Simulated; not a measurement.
# IrMn3N, a composed functional: a self-consistent calculation at fixed positions

Program: an electronic-structure code (development build), plane waves with its own PAW datasets. The cell is strained, with displaced atoms. It was generated, and needn't be a real material.

## Input

Lengths are in Å, energies in eV and positions fractional. Keys for the starting density, mixing and convergence are left out.

```yaml
crystal:
  lattice:
    - [4.058063, 0.044728, -0.060814]
    - [0.044728, 3.779562, -0.119229]
    - [-0.060814, -0.119229, 3.881361]
  atoms:
    - { symbol: Ir, position: [0.001135, 0.996158, 0.99289], spin: 1.0 }
    - { symbol: Mn, position: [0.001609, 0.505775, 0.503836], spin: -4.5 }
    - { symbol: Mn, position: [0.50279, 0.001439, 0.497344], spin: 4.5 }
    - { symbol: Mn, position: [0.495648, 0.493863, 0.995499], spin: -4.5 }
    - { symbol: "N", position: [0.499375, 0.494951, 0.506454], spin: 0.0 }
kpoints:
  mp_grid: { grid: [5, 5, 5], shift: [0, 0, 0] }
magnetization:
  spin_polarized: true
scf:
  occupations: { method: fermi_dirac, width: 0.0191 }
hamiltonian:
  pseudopotentials: { kind: paw }
  xc: { exchange: pbe, correlation: pbe, exx: { coeff: 0.166 } }
basis:
  ecutwfc: 420
```

## Result

- Free energy: -24014.5509 eV per cell, -4802.9102 eV per atom (its zero depends on the PAW datasets)
- Energy extrapolated to zero smearing: -24014.5508 eV per cell
- Valence electrons: 67
- k-points at the start of the run: 63
- Spin: collinear
- Total spin moment of the cell: about -4.0 μB

Electrons near each atom are the smooth valence density's integral over a sphere (radii in Å: Ir 1.40, Mn 1.40, N 1.02). The spheres may overlap, only waves up to 11 Å⁻¹ are summed, and the values aren't ionic charges. The spin moments are the program's own, from other spheres that don't overlap.

| Atom | Electrons | Spin moment, μB |
|---|---|---|
| Ir 1 | 16.06 | -0.20 |
| Mn 2 | 14.77 | -3.32 |
| Mn 3 | 15.12 | 2.95 |
| Mn 4 | 14.97 | -3.10 |
| N 5 | 5.27 | 0.06 |

Long-wave Fourier components of the smooth valence density, as its integral over the cell times exp(-iG·r), in electrons:

| h k l | d, Å | Re | Im |
|---|---|---|---|
| 1 0 0 | 4.056 | -3.40 | -0.35 |
| 0 0 1 | 3.874 | -3.43 | 1.14 |
| 0 1 0 | 3.773 | -3.45 | 0.04 |
| 1 0 -1 | 2.844 | 2.65 | -0.82 |
| 1 1 0 | 2.793 | 2.53 | 1.66 |
| 0 1 -1 | 2.791 | 2.52 | 0.08 |
| 1 0 1 | 2.761 | 2.46 | 0.01 |
| 1 -1 0 | 2.734 | 2.39 | -0.66 |
| 0 1 1 | 2.623 | 2.09 | -0.71 |
| 1 1 -1 | 2.340 | 30.6 | -0.66 |
| 1 -1 1 | 2.260 | 29.6 | 0.50 |
| 1 -1 -1 | 2.208 | 28.8 | -0.66 |
| 1 1 1 | 2.198 | 28.6 | 0.53 |
| 2 0 0 | 2.028 | 30.8 | -0.07 |

This state isn't known to be the ground state.
